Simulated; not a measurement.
# C4H6, r2SCAN: a self-consistent calculation at fixed positions

Program: an electronic-structure code (development build), plane waves with its own PAW datasets. The cell is a crystal's, with a point defect. It was generated, and needn't be a real material.

## Input

Lengths are in Å, energies in eV and positions fractional. Keys for the starting density, mixing and convergence are left out.

```yaml
crystal:
  lattice:
    - [3.568176, 3.115968, -0.048095]
    - [3.558793, -3.105562, 0.04324]
    - [0.781119, 0.057768, -3.99849]
  atoms:
    - { symbol: C, position: [0.085275, 0.108259, 0.874767] }
    - { symbol: C, position: [0.920708, 0.929045, 0.071142] }
    - { symbol: H, position: [0.276289, 0.271585, 0.716716] }
    - { symbol: C, position: [0.736594, 0.712909, 0.24722] }
    - { symbol: H, position: [0.253618, 0.259568, 0.475587] }
    - { symbol: C, position: [0.75309, 0.729823, 0.542006] }
    - { symbol: H, position: [0.469067, 0.23722, 0.785041] }
    - { symbol: H, position: [0.784788, 0.523968, 0.22877] }
    - { symbol: H, position: [0.507286, 0.774807, 0.254122] }
    - { symbol: H, position: [0.194746, 0.475142, 0.793116] }
kpoints:
  mp_grid: { grid: [4, 4, 5], shift: [0.0, 0.0, 0.0] }
magnetization:
  spin_polarized: false
scf:
  occupations: { method: gaussian, width: 0.2882 }
  lower_state_search: "off"
hamiltonian:
  pseudopotentials: { kind: paw }
  xc: r2scan
basis:
  ecutwfc: 500
```

## Result

- Free energy: -1082.8755 eV per cell, -108.2876 eV per atom (its zero depends on the PAW datasets)
- Energy extrapolated to zero smearing: -1082.8056 eV per cell
- Valence electrons: 22
- k-points at the start of the run: 42
- Spin: not polarised

Electrons near each atom are the smooth valence density's integral over a sphere (radii in Å: C 1.06, H 0.66). The spheres may overlap, only waves up to 11 Å⁻¹ are summed, and the values aren't ionic charges.

| Atom | Electrons |
|---|---|
| C 1 | 4.04 |
| C 2 | 4.24 |
| H 3 | 0.84 |
| C 4 | 5.43 |
| H 5 | 0.57 |
| C 6 | 3.99 |
| H 7 | 0.58 |
| H 8 | 1.12 |
| H 9 | 0.82 |
| H 10 | 0.53 |

Long-wave Fourier components of the smooth valence density, as its integral over the cell times exp(-iG·r), in electrons:

| h k l | d, Å | Re | Im |
|---|---|---|---|
| 0 1 0 | 4.654 | 2.60 | 3.80 |
| 1 0 0 | 4.642 | 3.96 | 4.43 |
| 0 0 1 | 3.997 | 1.63 | -0.53 |
| 1 1 0 | 3.497 | -4.85 | -1.30 |
| 1 0 1 | 3.280 | 8.55 | -0.57 |
| 0 1 1 | 3.205 | 8.54 | -0.84 |
| 1 -1 0 | 3.110 | 10.7 | -0.32 |
| 1 1 1 | 2.925 | 3.41 | 1.45 |
| 0 1 -1 | 2.884 | -1.71 | -2.28 |
| 1 0 -1 | 2.827 | -1.52 | -1.87 |
| 1 -1 1 | 2.489 | 0.25 | 0.03 |
| 1 -1 -1 | 2.421 | 0.89 | 0.88 |
| 1 1 -1 | 2.412 | 4.24 | -0.51 |
| 0 2 0 | 2.327 | -2.76 | -1.39 |

This state isn't known to be the ground state.
